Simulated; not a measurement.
# O, r2SCAN: a self-consistent calculation at fixed positions

Program: an electronic-structure code (development build), plane waves with its own PAW datasets. The system is an isolated atom, molecule or cluster in a periodic box.

## Input

Lengths are in Å, energies in eV and positions fractional. Keys for the starting density, mixing and convergence are left out.

```yaml
crystal:
  lattice:
    - [10.191821, 0.0, 0.0]
    - [0.0, 11.532361, 0.0]
    - [0.0, 0.0, 11.591957]
  atoms:
    - { symbol: O, position: [0.688129, 0.680276, 0.781469] }
kpoints:
  mp_grid: { grid: [1, 1, 1], shift: [0.0, 0.0, 0.0] }
magnetization:
  spin_polarized: false
scf:
  occupations: { method: gaussian, width: 0.0323 }
  lower_state_search: "off"
hamiltonian:
  pseudopotentials: { kind: paw }
  xc: r2scan
basis:
  ecutwfc: 500
```

## Result

- Free energy: -560.3121 eV per cell, -560.3121 eV per atom (its zero depends on the PAW datasets)
- Energy extrapolated to zero smearing: -560.2872 eV per cell
- Valence electrons: 6
- k-points at the start of the run: 1
- Spin: not polarised

Electrons near each atom are the smooth valence density's integral over a sphere (radii in Å: O 0.95). The spheres may overlap, only waves up to 11 Å⁻¹ are summed, and the values aren't ionic charges.

| Atom | Electrons |
|---|---|
| O 1 | 5.02 |

Long-wave Fourier components of the smooth valence density, as its integral over the cell times exp(-iG·r), in electrons:

| h k l | d, Å | Re | Im |
|---|---|---|---|
| 0 0 1 | 11.592 | 1.15 | 5.73 |
| 0 1 0 | 11.532 | -2.48 | 5.29 |
| 1 0 0 | 10.192 | -2.20 | 5.37 |
| 0 1 1 | 8.176 | -5.53 | -1.36 |
| 0 1 -1 | 8.176 | 4.58 | 3.38 |
| 1 0 1 | 7.654 | -5.55 | -1.07 |
| 1 0 -1 | 7.654 | 4.71 | 3.13 |
| 1 1 0 | 7.637 | -3.83 | -4.16 |
| 1 -1 0 | 7.637 | 5.64 | -0.28 |
| 1 1 1 | 6.377 | 3.24 | -4.45 |
| 1 1 -1 | 6.377 | -4.71 | 2.86 |
| 1 -1 1 | 6.377 | 1.35 | 5.34 |
| 1 -1 -1 | 6.377 | 0.81 | -5.45 |
| 0 0 2 | 5.796 | -5.00 | 2.09 |

This state isn't known to be the ground state.
